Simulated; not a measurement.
# F2, LC-ωPBE: a self-consistent calculation at fixed positions

Program: an electronic-structure code (development build), plane waves with its own PAW datasets. The system is an isolated atom, molecule or cluster in a periodic box.

## Input

Lengths are in Å, energies in eV and positions fractional. Keys for the starting density, mixing and convergence are left out.

```yaml
crystal:
  lattice:
    - [9.202364, 0.0, 0.0]
    - [0.0, 9.202364, 0.0]
    - [0.0, 0.0, 9.202364]
  atoms:
    - { symbol: F, position: [0.5, 0.5, 0.442919922], spin: 0.5 }
    - { symbol: F, position: [0.5, 0.5, 0.557080078], spin: 0.5 }
kpoints:
  mp_grid: { grid: [1, 1, 1], shift: [0, 0, 0] }
magnetization:
  spin_polarized: true
scf:
  occupations: { method: fermi_dirac }
hamiltonian:
  pseudopotentials: { kind: paw }
  xc: lc_wpbe
basis:
  ecutwfc: 420
total_charge: 1
```

## Result

- Free energy: -1597.2148 eV per cell, -798.6074 eV per atom (its zero depends on the PAW datasets)
- Energy extrapolated to zero smearing: -1597.2148 eV per cell
- Valence electrons: 13
- k-points at the start of the run: 1
- Spin: collinear
- Total spin moment of the cell: about 1.0 μB

Electrons near each atom are the smooth valence density's integral over a sphere (radii in Å: F 0.96). The spheres may overlap, only waves up to 11 Å⁻¹ are summed, and the values aren't ionic charges. The spin moments are the program's own, from other spheres that don't overlap.

| Atom | Electrons | Spin moment, μB |
|---|---|---|
| F 1 | 7.64 | 0.29 |
| F 2 | 7.64 | 0.29 |

Long-wave Fourier components of the smooth valence density, as its integral over the cell times exp(-iG·r), in electrons:

| h k l | d, Å | Re | Im |
|---|---|---|---|
| 0 0 1 | 9.202 | -11.8 | 0.00 |
| 0 1 0 | 9.202 | -12.6 | 0.00 |
| 1 0 0 | 9.202 | -12.6 | 0.00 |
| 0 1 1 | 6.507 | 11.5 | 0.00 |
| 0 1 -1 | 6.507 | 11.5 | 0.00 |
| 1 0 1 | 6.507 | 11.5 | 0.00 |
| 1 0 -1 | 6.507 | 11.5 | 0.00 |
| 1 1 0 | 6.507 | 12.3 | 0.00 |
| 1 -1 0 | 6.507 | 12.3 | 0.00 |
| 1 1 1 | 5.313 | -11.2 | 0.00 |
| 1 1 -1 | 5.313 | -11.2 | 0.00 |
| 1 -1 1 | 5.313 | -11.2 | 0.00 |
| 1 -1 -1 | 5.313 | -11.2 | 0.00 |
| 0 0 2 | 4.601 | 8.75 | 0.00 |

This state isn't known to be the ground state.
